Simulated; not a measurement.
# Cd2V4O8, a composed functional: a self-consistent calculation at fixed positions

Program: an electronic-structure code (development build), plane waves with its own PAW datasets. The cell matches entry 9012330 of the Crystallography Open Database, at 1.033 times its volume per atom.

## Input

Lengths are in Å, energies in eV and positions fractional. Keys for the starting density, mixing and convergence are left out.

```yaml
crystal:
  lattice:
    - [0.0, 4.39420402, 4.39420402]
    - [4.39420402, 0.0, 4.39420402]
    - [4.39420402, 4.39420402, 0.0]
  atoms:
    - { symbol: Cd, position: [0.0, 0.0, 0.0] }
    - { symbol: Cd, position: [0.25, 0.25, 0.25] }
    - { symbol: V, position: [0.625, 0.625, 0.625] }
    - { symbol: V, position: [0.125, 0.625, 0.625] }
    - { symbol: V, position: [0.625, 0.625, 0.125] }
    - { symbol: V, position: [0.625, 0.125, 0.625] }
    - { symbol: O, position: [0.394, 0.394, 0.394] }
    - { symbol: O, position: [0.432, 0.856, 0.856] }
    - { symbol: O, position: [0.394, 0.394, 0.818] }
    - { symbol: O, position: [0.856, 0.432, 0.856] }
    - { symbol: O, position: [0.818, 0.394, 0.394] }
    - { symbol: O, position: [0.856, 0.856, 0.856] }
    - { symbol: O, position: [0.394, 0.818, 0.394] }
    - { symbol: O, position: [0.856, 0.856, 0.432] }
kpoints:
  mp_grid: { grid: [4, 4, 4], shift: [0.0, 0.0, 0.0] }
magnetization:
  spin_polarized: false
scf:
  occupations: { method: fermi_dirac }
  lower_state_search: "off"
hamiltonian:
  pseudopotentials: { kind: paw }
  xc: { exchange: b88, correlation: lda }
basis:
  ecutwfc: 420
```

## Result

- Free energy: -33043.5657 eV per cell, -2360.2547 eV per atom (its zero depends on the PAW datasets)
- Energy extrapolated to zero smearing: -33043.2342 eV per cell
- Valence electrons: 140
- k-points at the start of the run: 8
- Spin: not polarised

Electrons near each atom are the smooth valence density's integral over a sphere (radii in Å: Cd 1.40, V 1.40, O 0.95). The spheres may overlap, only waves up to 11 Å⁻¹ are summed, and the values aren't ionic charges.

| Atom | Electrons |
|---|---|
| Cd 1 | 18.79 |
| Cd 2 | 18.79 |
| V 3 | 12.62 |
| V 4 | 12.62 |
| V 5 | 12.62 |
| V 6 | 12.62 |
| O 7 | 5.74 |
| O 8 | 5.74 |
| O 9 | 5.74 |
| O 10 | 5.74 |
| O 11 | 5.74 |
| O 12 | 5.74 |
| O 13 | 5.74 |
| O 14 | 5.74 |

Long-wave Fourier components of the smooth valence density, as its integral over the cell times exp(-iG·r), in electrons:

| h k l | d, Å | Re | Im |
|---|---|---|---|
| 0 0 1 | 5.074 | -3.68 | 3.68 |
| 0 1 0 | 5.074 | -3.68 | 3.68 |
| 1 0 0 | 5.074 | -3.68 | 3.68 |
| 1 1 1 | 5.074 | -3.68 | -3.68 |
| 0 1 -1 | 3.107 | 29.6 | 0.00 |
| 1 0 -1 | 3.107 | 29.6 | 0.00 |
| 1 1 2 | 3.107 | 29.6 | 0.00 |
| 1 2 1 | 3.107 | 29.6 | 0.00 |
| 1 -1 0 | 3.107 | 29.6 | 0.00 |
| 2 1 1 | 3.107 | 29.6 | 0.00 |
| 0 1 2 | 2.650 | 21.6 | 21.6 |
| 0 2 1 | 2.650 | 21.6 | 21.6 |
| 1 0 2 | 2.650 | 21.6 | 21.6 |
| 1 1 -1 | 2.650 | 21.6 | -21.6 |

This state isn't known to be the ground state.
